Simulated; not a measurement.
# AuYb2Si4Al6, PBE: a self-consistent calculation at fixed positions

Program: an electronic-structure code (development build), plane waves with its own PAW datasets. The cell is a known structure type with other elements put in, at an estimated volume. It was generated, and needn't be a real material.

## Input

Lengths are in Å, energies in eV and positions fractional. Keys for the starting density, mixing and convergence are left out.

```yaml
crystal:
  lattice:
    - [2.073558, 3.591507, 0.0]
    - [-2.073558, 3.591507, 0.0]
    - [0.0, -2.394338, 16.670935]
  atoms:
    - { symbol: Au, position: [0.0, 0.0, 0.0] }
    - { symbol: Yb, position: [0.43416, 0.43426, 0.30258] }
    - { symbol: Yb, position: [0.56584, 0.56574, 0.69742] }
    - { symbol: Si, position: [0.13521, 0.13521, 0.40563] }
    - { symbol: Si, position: [0.86479, 0.86479, 0.59437] }
    - { symbol: Al, position: [0.68281, 0.68271, 0.04833] }
    - { symbol: Al, position: [0.31719, 0.31729, 0.95167] }
    - { symbol: Al, position: [0.81467, 0.81457, 0.44391] }
    - { symbol: Al, position: [0.18533, 0.18543, 0.55609] }
    - { symbol: Si, position: [0.73393, 0.73383, 0.20169] }
    - { symbol: Si, position: [0.26607, 0.26617, 0.79831] }
    - { symbol: Al, position: [0.05152, 0.05152, 0.15456] }
    - { symbol: Al, position: [0.94848, 0.94848, 0.84544] }
kpoints:
  mp_grid: { grid: [5, 5, 1], shift: [0.0, 0.0, 0.0] }
magnetization:
  spin_polarized: false
scf:
  occupations: { method: cold, width: 0.0445 }
  lower_state_search: "off"
hamiltonian:
  pseudopotentials: { kind: paw }
  xc: pbe
basis:
  ecutwfc: 420
```

## Result

- Free energy: -46512.0994 eV per cell, -3577.8538 eV per atom (its zero depends on the PAW datasets)
- Energy extrapolated to zero smearing: -46512.1010 eV per cell
- Valence electrons: 101
- k-points at the start of the run: 13
- Spin: not polarised

Electrons near each atom are the smooth valence density's integral over a sphere (radii in Å: Au 1.40, Yb 1.40, Si 1.40, Al 1.40). The spheres may overlap, only waves up to 11 Å⁻¹ are summed, and the values aren't ionic charges.

| Atom | Electrons |
|---|---|
| Au 1 | 18.34 |
| Yb 2 | 22.09 |
| Yb 3 | 22.09 |
| Si 4 | 3.56 |
| Si 5 | 3.56 |
| Al 6 | 2.37 |
| Al 7 | 2.37 |
| Al 8 | 2.24 |
| Al 9 | 2.24 |
| Si 10 | 3.51 |
| Si 11 | 3.51 |
| Al 12 | 2.20 |
| Al 13 | 2.20 |

Long-wave Fourier components of the smooth valence density, as its integral over the cell times exp(-iG·r), in electrons:

| h k l | d, Å | Re | Im |
|---|---|---|---|
| 0 0 1 | 16.671 | 2.56 | 0.00 |
| 0 0 2 | 8.335 | -15.0 | 0.00 |
| 0 0 3 | 5.557 | 45.0 | 0.00 |
| 0 0 4 | 4.168 | 22.0 | 0.00 |
| 0 1 0 | 3.582 | -16.1 | 0.00 |
| 1 1 -1 | 3.582 | -16.0 | 0.00 |
| 1 0 0 | 3.582 | -16.0 | 0.00 |
| 0 1 -1 | 3.555 | 32.9 | 0.00 |
| 1 1 0 | 3.555 | 32.9 | 0.00 |
| 1 0 -1 | 3.555 | 32.9 | 0.00 |
| 0 1 1 | 3.452 | 10.1 | 0.00 |
| 1 1 -2 | 3.452 | 10.1 | 0.00 |
| 1 0 1 | 3.452 | 10.1 | 0.00 |
| 0 1 -2 | 3.380 | 26.7 | 0.00 |

This state isn't known to be the ground state.
